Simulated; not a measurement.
# F8V2, a composed functional: a self-consistent calculation at fixed positions

Program: an electronic-structure code (development build), plane waves with its own PAW datasets. The cell is disordered. It was generated, and needn't be a real material.

## Input

Lengths are in Å, energies in eV and positions fractional. Keys for the starting density, mixing and convergence are left out.

```yaml
crystal:
  lattice:
    - [5.320036, -0.730552, -0.269971]
    - [-0.345016, 4.866386, 0.486223]
    - [-0.215044, -0.960031, 5.397838]
  atoms:
    - { symbol: F, position: [0.013125, 0.418719, 0.791911] }
    - { symbol: F, position: [0.666607, 0.0779, 0.599395] }
    - { symbol: F, position: [0.188507, 0.72912, 0.453497] }
    - { symbol: F, position: [0.259469, 0.912584, 0.79055] }
    - { symbol: V, position: [0.109983, 0.197139, 0.259819] }
    - { symbol: V, position: [0.535778, 0.510813, 0.855449] }
    - { symbol: F, position: [0.157511, 0.695299, 0.071518] }
    - { symbol: F, position: [0.909696, 0.833388, 0.627723] }
    - { symbol: F, position: [0.599016, 0.983332, 0.169957] }
    - { symbol: F, position: [0.807209, 0.577762, 0.301621] }
kpoints:
  mp_grid: { grid: [4, 4, 4], shift: [0.5, 0.0, 0.0] }
magnetization:
  spin_polarized: false
scf:
  occupations: { method: gaussian, width: 0.2196 }
  lower_state_search: "off"
hamiltonian:
  pseudopotentials: { kind: paw }
  xc: { exchange: pbe, correlation: pbe }
basis:
  ecutwfc: 420
```

## Result

- Free energy: -12269.2932 eV per cell, -1226.9293 eV per atom (its zero depends on the PAW datasets)
- Energy extrapolated to zero smearing: -12269.0032 eV per cell
- Valence electrons: 82
- k-points at the start of the run: 32
- Spin: not polarised

Electrons near each atom are the smooth valence density's integral over a sphere (radii in Å: F 0.96, V 1.40). The spheres may overlap, only waves up to 11 Å⁻¹ are summed, and the values aren't ionic charges.

| Atom | Electrons |
|---|---|
| F 1 | 6.52 |
| F 2 | 6.47 |
| F 3 | 6.49 |
| F 4 | 6.49 |
| V 5 | 11.03 |
| V 6 | 11.03 |
| F 7 | 6.50 |
| F 8 | 6.45 |
| F 9 | 6.51 |
| F 10 | 6.51 |

Long-wave Fourier components of the smooth valence density, as the integral over the cell of the density times exp(-iG·r), in electrons:

| h k l | d, Å | Re | Im |
|---|---|---|---|
| 0 0 1 | 5.454 | 0.20 | 2.16 |
| 1 0 0 | 5.240 | 9.03 | -3.63 |
| 0 1 0 | 4.775 | -0.41 | 9.64 |
| 1 -1 0 | 3.982 | -6.60 | -2.53 |
| 1 0 -1 | 3.943 | -5.96 | 0.98 |
| 0 1 -1 | 3.762 | -4.77 | 2.66 |
| 1 0 1 | 3.633 | -9.46 | -12.2 |
| 0 1 1 | 3.444 | -12.1 | -5.47 |
| 1 -1 1 | 3.234 | 5.23 | 1.18 |
| 1 1 0 | 3.203 | 1.21 | -0.31 |
| 1 -1 -1 | 3.197 | -2.74 | 2.22 |
| 1 1 -1 | 2.904 | 6.31 | -18.2 |
| 0 0 2 | 2.727 | -16.4 | 1.07 |
| 1 1 1 | 2.638 | -2.16 | 4.15 |

This state isn't known to be the ground state.
